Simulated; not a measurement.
# O5NdNbBa2, PBE: a self-consistent calculation at fixed positions

Program: an electronic-structure code (development build), plane waves with its own PAW datasets. The cell is a crystal's, with a point defect. It was generated, and needn't be a real material.

## Input

Lengths are in Å, energies in eV and positions fractional. Keys for the starting density, mixing and convergence are left out.

```yaml
crystal:
  lattice:
    - [2.958274, 2.823706, 4.141345]
    - [3.000892, -2.948622, 4.199542]
    - [2.938356, 2.905767, -4.171465]
  atoms:
    - { symbol: O, position: [0.233246, 0.51496, 0.809655] }
    - { symbol: O, position: [0.701674, 0.052606, 0.803356] }
    - { symbol: O, position: [0.76898, 0.471446, 0.189383] }
    - { symbol: Nd, position: [0.003243, 0.499294, 0.493591] }
    - { symbol: O, position: [0.268987, 0.559159, 0.268623] }
    - { symbol: O, position: [0.712586, 0.457127, 0.738292] }
    - { symbol: Nb, position: [0.501105, 0.495703, 0.997418] }
    - { symbol: Ba, position: [0.75316, 0.993199, 0.247271] }
    - { symbol: Ba, position: [0.250645, 0.994962, 0.756348] }
kpoints:
  mp_grid: { grid: [4, 4, 4], shift: [0.5, 0.5, 0.5] }
magnetization:
  spin_polarized: false
scf:
  occupations: { method: fermi_dirac }
  lower_state_search: "off"
hamiltonian:
  pseudopotentials: { kind: paw }
  xc: pbe
basis:
  ecutwfc: 420
```

## Result

- Free energy: -26628.0948 eV per cell, -2958.6772 eV per atom (its zero depends on the PAW datasets)
- Energy extrapolated to zero smearing: -26627.7770 eV per cell
- Valence electrons: 77
- k-points at the start of the run: 32
- Spin: not polarised

Electrons near each atom are the smooth valence density's integral over a sphere (radii in Å: O 0.95, Nd 1.40, Nb 1.40, Ba 1.40). The spheres may overlap, only waves up to 11 Å⁻¹ are summed, and the values aren't ionic charges.

| Atom | Electrons |
|---|---|
| O 1 | 5.79 |
| O 2 | 5.78 |
| O 3 | 5.79 |
| Nd 4 | 11.79 |
| O 5 | 5.81 |
| O 6 | 5.81 |
| Nb 7 | 13.00 |
| Ba 8 | 7.44 |
| Ba 9 | 7.44 |

Long-wave Fourier components of the smooth valence density, as its integral over the cell times exp(-iG·r), in electrons:

| h k l | d, Å | Re | Im |
|---|---|---|---|
| 1 1 0 | 4.848 | 5.27 | 5.72 |
| 0 0 1 | 4.816 | 4.79 | 4.79 |
| 0 1 -1 | 4.785 | -4.35 | -5.78 |
| 1 0 0 | 4.697 | -1.85 | 4.76 |
| 0 1 0 | 4.169 | -22.3 | -1.49 |
| 1 1 -1 | 4.156 | 12.3 | 0.75 |
| 1 0 1 | 4.109 | -12.3 | -0.74 |
| 1 2 -1 | 2.972 | -17.3 | -1.30 |
| 1 1 1 | 2.969 | 14.7 | 1.67 |
| 0 1 -2 | 2.936 | -7.66 | -1.14 |
| 1 0 -1 | 2.915 | -14.7 | 3.99 |
| 2 1 0 | 2.908 | -7.87 | -0.41 |
| 1 -1 1 | 2.885 | 14.8 | -0.50 |
| 1 2 0 | 2.541 | -6.01 | 3.45 |

This state isn't known to be the ground state.
